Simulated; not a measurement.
# TiB2, PBE: a self-consistent calculation at fixed positions

Program: an electronic-structure code (development build), plane waves with its own PAW datasets. The cell matches entry 2002799 of the Crystallography Open Database, at 0.992 times its volume per atom.

## Input

Lengths are in Å, energies in eV and positions fractional. Keys for the starting density, mixing and convergence are left out.

```yaml
crystal:
  lattice:
    - [3.0212636, 0.0, 0.0]
    - [-1.5106318, 2.61648689, 0.0]
    - [0.0, 0.0, 3.2199417]
  atoms:
    - { symbol: Ti, position: [0.0, 0.0, 0.0] }
    - { symbol: B, position: [0.3333, 0.6667, 0.5] }
    - { symbol: B, position: [0.6666, 0.3333, 0.5] }
kpoints:
  mp_grid: { grid: [7, 7, 6], shift: [0.0, 0.0, 0.5] }
magnetization:
  spin_polarized: false
scf:
  occupations: { method: cold, width: 0.0149 }
  lower_state_search: "off"
hamiltonian:
  pseudopotentials: { kind: paw }
  xc: pbe
basis:
  ecutwfc: 420
```

## Result

- Free energy: -2814.7006 eV per cell, -938.2335 eV per atom (its zero depends on the PAW datasets)
- Energy extrapolated to zero smearing: -2814.7006 eV per cell
- Valence electrons: 18
- k-points at the start of the run: 48
- Spin: not polarised

Electrons near each atom are the smooth valence density's integral over a sphere (radii in Å: Ti 1.40, B 1.15). The spheres may overlap, only waves up to 11 Å⁻¹ are summed, and the values aren't ionic charges.

| Atom | Electrons |
|---|---|
| Ti 1 | 11.47 |
| B 2 | 3.46 |
| B 3 | 3.46 |

Long-wave Fourier components of the smooth valence density, as its integral over the cell times exp(-iG·r), in electrons:

| h k l | d, Å | Re | Im |
|---|---|---|---|
| 0 0 1 | 3.220 | 4.62 | 0.00 |
| 1 0 0 | 2.616 | 5.32 | 0.00 |
| 1 -1 0 | 2.616 | 5.32 | 0.00 |
| 0 1 0 | 2.616 | 5.32 | 0.00 |
| 1 0 1 | 2.031 | 5.46 | 0.00 |
| 1 0 -1 | 2.031 | 5.46 | 0.00 |
| 1 -1 1 | 2.031 | 5.46 | 0.00 |
| 1 -1 -1 | 2.031 | 5.46 | 0.00 |
| 0 1 1 | 2.031 | 5.46 | 0.00 |
| 0 1 -1 | 2.031 | 5.46 | 0.00 |
| 0 0 2 | 1.610 | 3.78 | 0.00 |
| 2 -1 0 | 1.511 | 3.11 | 0.00 |
| 1 1 0 | 1.511 | 3.11 | 0.00 |
| 1 -2 0 | 1.511 | 3.11 | 0.00 |

This state isn't known to be the ground state.
